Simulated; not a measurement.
# Ba2MnTeO6, r2SCAN +U: a self-consistent calculation at fixed positions

Program: an electronic-structure code (development build), plane waves with its own PAW datasets. The cell is a slab in vacuum. It was generated, and needn't be a real material.

## Input

Lengths are in Å, energies in eV and positions fractional. Keys for the starting density, mixing and convergence are left out.

```yaml
crystal:
  lattice:
    - [5.900781, 0.0, 0.0]
    - [2.846234, 5.088057, 0.0]
    - [0.0, 0.0, 21.04471841]
  atoms:
    - { symbol: Ba, position: [0.263993, 0.324228, 0.42017774] }
    - { symbol: Ba, position: [0.937538, 0.973521, 0.52609416] }
    - { symbol: Mn, position: [0.338145, 0.265364, 0.59609818] }
    - { symbol: Te, position: [0.597745, 0.667087, 0.4759684] }
    - { symbol: O, position: [0.477038, 0.401969, 0.5244946] }
    - { symbol: O, position: [0.841117, 0.261162, 0.4219168] }
    - { symbol: O, position: [0.813305, 0.773407, 0.40390182] }
    - { symbol: O, position: [0.482679, 0.910833, 0.51928872] }
    - { symbol: O, position: [0.353575, 0.780605, 0.40711157] }
    - { symbol: O, position: [0.932305, 0.519923, 0.51565251] }
kpoints:
  mp_grid: { grid: [4, 4, 1], shift: [0.5, 0.5, 0.0] }
magnetization:
  spin_polarized: true
scf:
  occupations: { method: gaussian, width: 0.082 }
hamiltonian:
  pseudopotentials: { kind: paw }
  xc: r2scan
  hubbard:
    projectors: all-electron-ortho-atomic
    sites: [{ species: Mn, l: d, u_eff: 1.88 }]
efield:
  axis: 3
  dipole_correction: true
basis:
  ecutwfc: 500
```

## Result

- Free energy: -26233.8566 eV per cell, -2623.3857 eV per atom (its zero depends on the PAW datasets)
- Energy extrapolated to zero smearing: -26233.8566 eV per cell
- Valence electrons: 87
- k-points at the start of the run: 8
- Spin: collinear
- Total spin moment of the cell: about 7.0 μB

Electrons near each atom are the smooth valence density's integral over a sphere (radii in Å: Ba 1.40, Mn 1.40, Te 1.40, O 0.95). The spheres may overlap, only waves up to 11 Å⁻¹ are summed, and the values aren't ionic charges. The spin moments are the program's own, from other spheres that don't overlap.

| Atom | Electrons | Spin moment, μB |
|---|---|---|
| Ba 1 | 7.37 | 0.00 |
| Ba 2 | 7.37 | 0.01 |
| Mn 3 | 13.71 | 4.18 |
| Te 4 | 15.86 | 0.00 |
| O 5 | 5.66 | 0.06 |
| O 6 | 5.47 | 0.34 |
| O 7 | 5.41 | 0.70 |
| O 8 | 6.20 | 0.03 |
| O 9 | 5.62 | 0.04 |
| O 10 | 5.74 | 0.02 |

Eigenvalues of the Hubbard occupation matrices (spin up; spin down):

- Mn 3 3d: 0.98 0.99 1.00 1.00 1.00; 0.01 0.02 0.03 0.03 0.07

Long-wave Fourier components of the smooth valence density, as the integral over the cell of the density times exp(-iG·r), in electrons:

| h k l | d, Å | Re | Im |
|---|---|---|---|
| 0 0 1 | 21.045 | -78.9 | -4.43 |
| 0 0 2 | 10.522 | 57.6 | 7.42 |
| 0 0 3 | 7.015 | -31.0 | -7.91 |
| 0 0 4 | 5.261 | 7.86 | 5.69 |
| 1 0 0 | 5.150 | -15.7 | -1.23 |
| 0 1 0 | 5.088 | -8.00 | -0.79 |
| 1 1 0 | 5.059 | -13.4 | -3.93 |
| 1 0 1 | 5.002 | 20.9 | -3.50 |
| 1 0 -1 | 5.002 | 7.93 | 2.24 |
| 0 1 1 | 4.946 | 17.1 | 0.20 |
| 0 1 -1 | 4.946 | -1.83 | -1.83 |
| 1 1 1 | 4.919 | 3.88 | 0.88 |
| 1 1 -1 | 4.919 | 18.7 | 9.14 |
| 1 0 2 | 4.625 | -21.7 | 9.66 |

This state isn't known to be the ground state.
